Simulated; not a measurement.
# Pt3Mg3Nd2, r2SCAN: a self-consistent calculation at fixed positions

Program: an electronic-structure code (development build), plane waves with its own PAW datasets. The cell is a crystal's, with a point defect. It was generated, and needn't be a real material.

## Input

Lengths are in Å, energies in eV and positions fractional. Keys for the starting density, mixing and convergence are left out.

```yaml
crystal:
  lattice:
    - [7.413245, 0.079277, -0.073566]
    - [-3.637967, 6.30797, 0.071849]
    - [-0.04043, 0.022252, 4.014449]
  atoms:
    - { symbol: Pt, position: [0.330821, 0.664626, 0.507219] }
    - { symbol: Pt, position: [0.659746, 0.332952, 0.485737] }
    - { symbol: Mg, position: [0.247295, 0.003725, 0.483142] }
    - { symbol: Mg, position: [0.765166, 0.758526, 0.484704] }
    - { symbol: Mg, position: [0.000478, 0.230529, 0.494799] }
    - { symbol: Pt, position: [0.99728, 0.004366, 0.998955] }
    - { symbol: Nd, position: [0.592192, 0.001646, 0.973246] }
    - { symbol: Nd, position: [0.004447, 0.583439, 0.999645] }
kpoints:
  mp_grid: { grid: [3, 3, 5], shift: [0.5, 0.5, 0.0] }
magnetization:
  spin_polarized: false
scf:
  occupations: { method: fermi_dirac, width: 0.138 }
  lower_state_search: standard
hamiltonian:
  pseudopotentials: { kind: paw }
  xc: r2scan
basis:
  ecutwfc: 500
```

## Result

- Free energy: -58080.0393 eV per cell, -7260.0049 eV per atom (its zero depends on the PAW datasets)
- Energy extrapolated to zero smearing: -58079.4364 eV per cell
- Valence electrons: 112
- k-points at the start of the run: 23
- Spin: not polarised

Electrons near each atom are the smooth valence density's integral over a sphere (radii in Å: Pt 1.40, Mg 1.40, Nd 1.40). The spheres may overlap, only waves up to 11 Å⁻¹ are summed, and the values aren't ionic charges.

| Atom | Electrons |
|---|---|
| Pt 1 | 16.98 |
| Pt 2 | 16.98 |
| Mg 3 | 9.06 |
| Mg 4 | 9.07 |
| Mg 5 | 9.15 |
| Pt 6 | 17.14 |
| Nd 7 | 11.57 |
| Nd 8 | 11.54 |

Long-wave Fourier components of the smooth valence density, as its integral over the cell times exp(-iG·r), in electrons:

| h k l | d, Å | Re | Im |
|---|---|---|---|
| 1 0 0 | 6.461 | 11.5 | 5.68 |
| 0 1 0 | 6.346 | 12.0 | 4.85 |
| 1 -1 0 | 6.340 | -8.65 | 0.65 |
| 0 0 1 | 4.014 | -19.8 | -0.89 |
| 1 1 0 | 3.709 | 18.2 | -4.46 |
| 2 -1 0 | 3.705 | 28.9 | 5.84 |
| 1 -2 0 | 3.640 | 28.6 | -0.97 |
| 1 0 -1 | 3.428 | 17.0 | 5.48 |
| 1 -1 -1 | 3.427 | 5.23 | 3.09 |
| 0 1 1 | 3.410 | 15.5 | 4.22 |
| 1 0 1 | 3.392 | 18.0 | 3.46 |
| 0 1 -1 | 3.375 | 17.2 | 2.79 |
| 1 -1 1 | 3.357 | -0.17 | -0.04 |
| 2 0 0 | 3.231 | 3.33 | -5.89 |

This state isn't known to be the ground state.
